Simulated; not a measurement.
# Pd3Lu, a composed functional: a self-consistent calculation at fixed positions

Program: an electronic-structure code (development build), plane waves with its own PAW datasets. The cell is a known structure type with other elements put in, at an estimated volume. It was generated, and needn't be a real material.

## Input

Lengths are in Å, energies in eV and positions fractional. Keys for the starting density, mixing and convergence are left out.

```yaml
crystal:
  lattice:
    - [4.029044, 0.0, 0.0]
    - [0.0, 4.029044, 0.0]
    - [0.0, 0.0, 4.029044]
  atoms:
    - { symbol: Pd, position: [0.0, 0.5, 0.5], spin: 1.0 }
    - { symbol: Pd, position: [0.5, 0.0, 0.5], spin: -1.0 }
    - { symbol: Pd, position: [0.5, 0.5, 0.0], spin: 1.0 }
    - { symbol: Lu, position: [0.0, 0.0, 0.0] }
kpoints:
  mp_grid: { grid: [3, 3, 3], shift: [0, 0, 0] }
magnetization:
  spin_polarized: true
scf:
  occupations: { method: fermi_dirac }
hamiltonian:
  pseudopotentials: { kind: paw }
  xc: { preset: r2scan0, exx: 0.103 }
basis:
  ecutwfc: 500
```

## Result

The hybrid ran on the mesh above. Its free energy and density were then corrected to a 5×5×5 mesh, by adding the change that an r2SCAN run showed between the two meshes.

- Free energy: -35701.3694 eV per cell, -8925.3423 eV per atom (its zero depends on the PAW datasets)
- Valence electrons: 79
- k-points at the start of the run: 6
- Spin: collinear
- Total spin moment of the cell: about -0.3 μB

Electrons near each atom are the smooth valence density's integral over a sphere (radii in Å: Pd 1.40, Lu 1.40). The spheres may overlap, only waves up to 11 Å⁻¹ are summed, and the values aren't ionic charges. The spin moments are the program's own, from other spheres that don't overlap.

| Atom | Electrons | Spin moment, μB |
|---|---|---|
| Pd 1 | 17.45 | -0.11 |
| Pd 2 | 17.45 | -0.11 |
| Pd 3 | 17.45 | -0.11 |
| Lu 4 | 23.03 | 0.01 |

Long-wave Fourier components of the smooth valence density, as its integral over the cell times exp(-iG·r), in electrons:

| h k l | d, Å | Re | Im |
|---|---|---|---|
| 0 0 1 | 4.029 | 5.74 | 0.00 |
| 0 1 0 | 4.029 | 5.74 | 0.00 |
| 1 0 0 | 4.029 | 5.74 | 0.00 |
| 0 1 1 | 2.849 | 5.47 | 0.00 |
| 0 1 -1 | 2.849 | 5.47 | 0.00 |
| 1 0 1 | 2.849 | 5.47 | 0.00 |
| 1 0 -1 | 2.849 | 5.47 | 0.00 |
| 1 1 0 | 2.849 | 5.47 | 0.00 |
| 1 -1 0 | 2.849 | 5.47 | 0.00 |
| 1 1 1 | 2.326 | 41.6 | 0.00 |
| 1 1 -1 | 2.326 | 41.6 | 0.00 |
| 1 -1 1 | 2.326 | 41.6 | 0.00 |
| 1 -1 -1 | 2.326 | 41.6 | 0.00 |
| 0 0 2 | 2.014 | 35.1 | 0.00 |

This state isn't known to be the ground state.
